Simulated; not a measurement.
# Li6Ag4Ge6, PBE: a self-consistent calculation at fixed positions

Program: an electronic-structure code (development build), plane waves with its own PAW datasets. The cell is strained, with displaced atoms. It was generated, and needn't be a real material.

## Input

Lengths are in Å, energies in eV and positions fractional. Keys for the starting density, mixing and convergence are left out.

```yaml
crystal:
  lattice:
    - [6.137206, 0.058658, -0.101378]
    - [0.058658, 6.237932, 0.126007]
    - [-0.102101, 0.126906, 6.375786]
  atoms:
    - { symbol: Li, position: [0.748936, 0.272651, 0.237336] }
    - { symbol: Li, position: [0.264108, 0.742889, 0.742298] }
    - { symbol: Ag, position: [0.029606, 0.005749, 0.008342] }
    - { symbol: Ag, position: [0.511689, 0.015126, 0.505181] }
    - { symbol: Ag, position: [0.516845, 0.509325, 0.977445] }
    - { symbol: Ag, position: [0.030811, 0.49584, 0.486341] }
    - { symbol: Ge, position: [0.263677, 0.240959, 0.253445] }
    - { symbol: Ge, position: [0.255059, 0.251514, 0.751785] }
    - { symbol: Ge, position: [0.750483, 0.759385, 0.755874] }
    - { symbol: Ge, position: [0.756661, 0.735711, 0.250475] }
    - { symbol: Li, position: [0.02079, 0.988514, 0.517122] }
    - { symbol: Li, position: [0.50357, 0.007827, 0.992843] }
    - { symbol: Li, position: [0.502094, 0.501716, 0.477549] }
    - { symbol: Li, position: [0.007621, 0.528569, 0.998957] }
    - { symbol: Ge, position: [0.247077, 0.779501, 0.243681] }
    - { symbol: Ge, position: [0.771943, 0.261463, 0.773511] }
kpoints:
  mp_grid: { grid: [3, 3, 3], shift: [0.0, 0.5, 0.5] }
magnetization:
  spin_polarized: false
scf:
  occupations: { method: fermi_dirac }
  lower_state_search: "off"
hamiltonian:
  pseudopotentials: { kind: paw }
  xc: pbe
basis:
  ecutwfc: 420
```

## Result

- Free energy: -57361.6619 eV per cell, -3585.1039 eV per atom (its zero depends on the PAW datasets)
- Energy extrapolated to zero smearing: -57361.5687 eV per cell
- Valence electrons: 178
- k-points at the start of the run: 14
- Spin: not polarised

Electrons near each atom are the smooth valence density's integral over a sphere (radii in Å: Li 1.40, Ag 1.40, Ge 1.40). The spheres may overlap, only waves up to 11 Å⁻¹ are summed, and the values aren't ionic charges.

| Atom | Electrons |
|---|---|
| Li 1 | 2.79 |
| Li 2 | 2.85 |
| Ag 3 | 18.33 |
| Ag 4 | 18.20 |
| Ag 5 | 18.24 |
| Ag 6 | 18.25 |
| Ge 7 | 12.99 |
| Ge 8 | 12.98 |
| Ge 9 | 12.96 |
| Ge 10 | 12.92 |
| Li 11 | 2.83 |
| Li 12 | 2.95 |
| Li 13 | 2.85 |
| Li 14 | 2.94 |
| Ge 15 | 13.03 |
| Ge 16 | 12.92 |

Long-wave Fourier components of the smooth valence density, as its integral over the cell times exp(-iG·r), in electrons:

| h k l | d, Å | Re | Im |
|---|---|---|---|
| 0 0 1 | 6.369 | 2.65 | 0.52 |
| 0 1 0 | 6.233 | 1.11 | -1.35 |
| 1 0 0 | 6.134 | 0.29 | -3.81 |
| 0 1 1 | 4.548 | 18.4 | -0.98 |
| 1 0 -1 | 4.493 | 19.5 | 5.82 |
| 1 1 0 | 4.416 | -19.1 | -4.01 |
| 0 1 -1 | 4.367 | -17.8 | 3.57 |
| 1 0 1 | 4.347 | -18.3 | -0.13 |
| 1 -1 0 | 4.329 | 18.6 | -5.18 |
| 1 -1 -1 | 3.669 | 52.8 | -7.38 |
| 1 1 1 | 3.638 | 48.6 | -8.14 |
| 1 1 -1 | 3.621 | 50.0 | -11.4 |
| 1 -1 1 | 3.498 | 39.0 | -3.50 |
| 0 0 2 | 3.185 | -3.96 | 7.10 |

This state isn't known to be the ground state.
